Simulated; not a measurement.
# O2Pr3Ti2, r2SCAN: a self-consistent calculation at fixed positions

Program: an electronic-structure code (development build), plane waves with its own PAW datasets. The system is an isolated atom, molecule or cluster in a periodic box.

## Input

Lengths are in Å, energies in eV and positions fractional. Keys for the starting density, mixing and convergence are left out.

```yaml
crystal:
  lattice:
    - [13.532756, 0.0, 0.0]
    - [0.0, 13.875478, 0.0]
    - [0.0, 0.0, 14.667582]
  atoms:
    - { symbol: O, position: [0.55334332, 0.515283043, 0.591017234] }
    - { symbol: Pr, position: [0.502972096, 0.493807823, 0.453985731] }
    - { symbol: Ti, position: [0.489756608, 0.442376842, 0.682434571] }
    - { symbol: Ti, position: [0.655804258, 0.60503792, 0.601446135] }
    - { symbol: Pr, position: [0.652341881, 0.664305854, 0.385304223] }
    - { symbol: Pr, position: [0.344195742, 0.335694146, 0.522320086] }
    - { symbol: O, position: [0.453118607, 0.48339664, 0.317565429] }
kpoints:
  mp_grid: { grid: [1, 1, 1], shift: [0.0, 0.0, 0.0] }
magnetization:
  spin_polarized: false
scf:
  occupations: { method: fermi_dirac }
  lower_state_search: standard
hamiltonian:
  pseudopotentials: { kind: paw }
  xc: r2scan
basis:
  ecutwfc: 500
```

## Result

- Free energy: -26975.7730 eV per cell, -3853.6819 eV per atom (its zero depends on the PAW datasets)
- Energy extrapolated to zero smearing: -26975.1363 eV per cell
- Valence electrons: 75
- k-points at the start of the run: 1
- Spin: not polarised

Electrons near each atom are the smooth valence density's integral over a sphere (radii in Å: O 0.95, Pr 1.40, Ti 1.40). The spheres may overlap, only waves up to 11 Å⁻¹ are summed, and the values aren't ionic charges.

| Atom | Electrons |
|---|---|
| O 1 | 5.82 |
| Pr 2 | 10.69 |
| Ti 3 | 10.79 |
| Ti 4 | 10.83 |
| Pr 5 | 10.42 |
| Pr 6 | 10.42 |
| O 7 | 5.50 |

Long-wave Fourier components of the smooth valence density, as its integral over the cell times exp(-iG·r), in electrons:

| h k l | d, Å | Re | Im |
|---|---|---|---|
| 0 0 1 | 14.668 | -55.1 | 5.39 |
| 0 1 0 | 13.876 | -57.2 | 2.45 |
| 1 0 0 | 13.533 | -55.9 | 9.12 |
| 0 1 1 | 10.080 | 47.4 | -7.46 |
| 0 1 -1 | 10.080 | 34.4 | 4.63 |
| 1 0 1 | 9.946 | 39.8 | -11.0 |
| 1 0 -1 | 9.946 | 39.7 | -1.26 |
| 1 1 0 | 9.688 | 22.8 | -6.43 |
| 1 -1 0 | 9.688 | 68.2 | -7.49 |
| 1 1 1 | 8.084 | -15.2 | 10.8 |
| 1 1 -1 | 8.084 | -11.0 | 0.13 |
| 1 -1 1 | 8.084 | -43.0 | 9.86 |
| 1 -1 -1 | 8.084 | -57.5 | 1.02 |
| 0 0 2 | 7.334 | 15.7 | -5.84 |

This state isn't known to be the ground state.
